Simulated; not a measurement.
# H16Hf8Pt, r2SCAN: a self-consistent calculation at fixed positions

Program: an electronic-structure code (development build), plane waves with its own PAW datasets. The cell is a crystal's, with a point defect. It was generated, and needn't be a real material.

## Input

Lengths are in Å, energies in eV and positions fractional. Keys for the starting density, mixing and convergence are left out.

```yaml
crystal:
  lattice:
    - [-5.112748, -1.643581, 2.196891]
    - [3.470685, -3.504234, 4.369446]
    - [3.362149, 3.493837, 4.447713]
  atoms:
    - { symbol: H, position: [0.139394, 0.776192, 0.378331] }
    - { symbol: H, position: [0.110728, 0.298832, 0.391645] }
    - { symbol: H, position: [0.112111, 0.315221, 0.876063] }
    - { symbol: H, position: [0.625327, 0.056848, 0.878126] }
    - { symbol: H, position: [0.146473, 0.859586, 0.857531] }
    - { symbol: H, position: [0.617651, 0.574139, 0.849978] }
    - { symbol: H, position: [0.61965, 0.548294, 0.371854] }
    - { symbol: H, position: [0.620465, 0.087183, 0.352072] }
    - { symbol: H, position: [0.364074, 0.916461, 0.63473] }
    - { symbol: H, position: [0.339041, 0.450684, 0.635148] }
    - { symbol: H, position: [0.359357, 0.442983, 0.123366] }
    - { symbol: H, position: [0.888921, 0.189425, 0.150689] }
    - { symbol: H, position: [0.369457, 0.949623, 0.134024] }
    - { symbol: H, position: [0.901517, 0.692553, 0.125323] }
    - { symbol: H, position: [0.878062, 0.680044, 0.636177] }
    - { symbol: H, position: [0.869223, 0.199626, 0.609817] }
    - { symbol: Hf, position: [0.988269, 0.995574, 0.024175] }
    - { symbol: Hf, position: [0.977461, 0.507281, 0.98127] }
    - { symbol: Hf, position: [0.021765, 0.520653, 0.479729] }
    - { symbol: Hf, position: [0.482331, 0.266461, 0.526956] }
    - { symbol: Hf, position: [0.989513, 0.010253, 0.489225] }
    - { symbol: Hf, position: [0.487664, 0.759482, 0.503894] }
    - { symbol: Hf, position: [0.476511, 0.752759, 0.003687] }
    - { symbol: Hf, position: [0.511758, 0.253288, 0.007084] }
    - { symbol: Pt, position: [0.311463, 0.613177, 0.256941] }
kpoints:
  mp_grid: { grid: [4, 3, 3], shift: [0.5, 0.5, 0.5] }
magnetization:
  spin_polarized: false
scf:
  occupations: { method: cold, width: 0.0153 }
  lower_state_search: "off"
hamiltonian:
  pseudopotentials: { kind: paw }
  xc: r2scan
basis:
  ecutwfc: 500
```

## Result

- Free energy: -138654.8007 eV per cell, -5546.1920 eV per atom (its zero depends on the PAW datasets)
- Energy extrapolated to zero smearing: -138654.8007 eV per cell
- Valence electrons: 242
- k-points at the start of the run: 18
- Spin: not polarised

Electrons near each atom are the smooth valence density's integral over a sphere (radii in Å: H 0.66, Hf 1.40, Pt 1.40). The spheres may overlap, only waves up to 11 Å⁻¹ are summed, and the values aren't ionic charges.

| Atom | Electrons |
|---|---|
| H 1 | 0.85 |
| H 2 | 0.78 |
| H 3 | 0.72 |
| H 4 | 0.77 |
| H 5 | 0.76 |
| H 6 | 0.76 |
| H 7 | 0.81 |
| H 8 | 0.74 |
| H 9 | 0.76 |
| H 10 | 0.82 |
| H 11 | 0.79 |
| H 12 | 0.78 |
| H 13 | 0.76 |
| H 14 | 0.78 |
| H 15 | 0.75 |
| H 16 | 0.71 |
| Hf 17 | 24.22 |
| Hf 18 | 24.36 |
| Hf 19 | 24.54 |
| Hf 20 | 24.58 |
| Hf 21 | 24.18 |
| Hf 22 | 24.77 |
| Hf 23 | 25.03 |
| Hf 24 | 24.15 |
| Pt 25 | 19.35 |

Long-wave Fourier components of the smooth valence density, as its integral over the cell times exp(-iG·r), in electrons:

| h k l | d, Å | Re | Im |
|---|---|---|---|
| 0 1 0 | 5.901 | -12.9 | 13.4 |
| 0 0 1 | 5.542 | -0.77 | -17.6 |
| 1 0 0 | 5.417 | -5.44 | -17.3 |
| 0 1 1 | 5.401 | 14.0 | 5.78 |
| 1 0 -1 | 4.817 | 12.9 | 11.5 |
| 1 -1 -1 | 4.415 | -21.9 | -8.74 |
| 1 1 0 | 4.214 | 18.1 | 11.7 |
| 1 -1 0 | 3.800 | -7.39 | 12.6 |
| 1 1 1 | 3.422 | 7.08 | -19.8 |
| 0 1 -1 | 3.366 | -8.61 | -5.13 |
| 1 0 1 | 3.330 | -11.2 | 5.69 |
| 1 1 -1 | 3.291 | -2.39 | 10.0 |
| 0 2 1 | 3.271 | -12.9 | -5.02 |
| 1 -1 -2 | 3.187 | 7.06 | 3.58 |

This state isn't known to be the ground state.
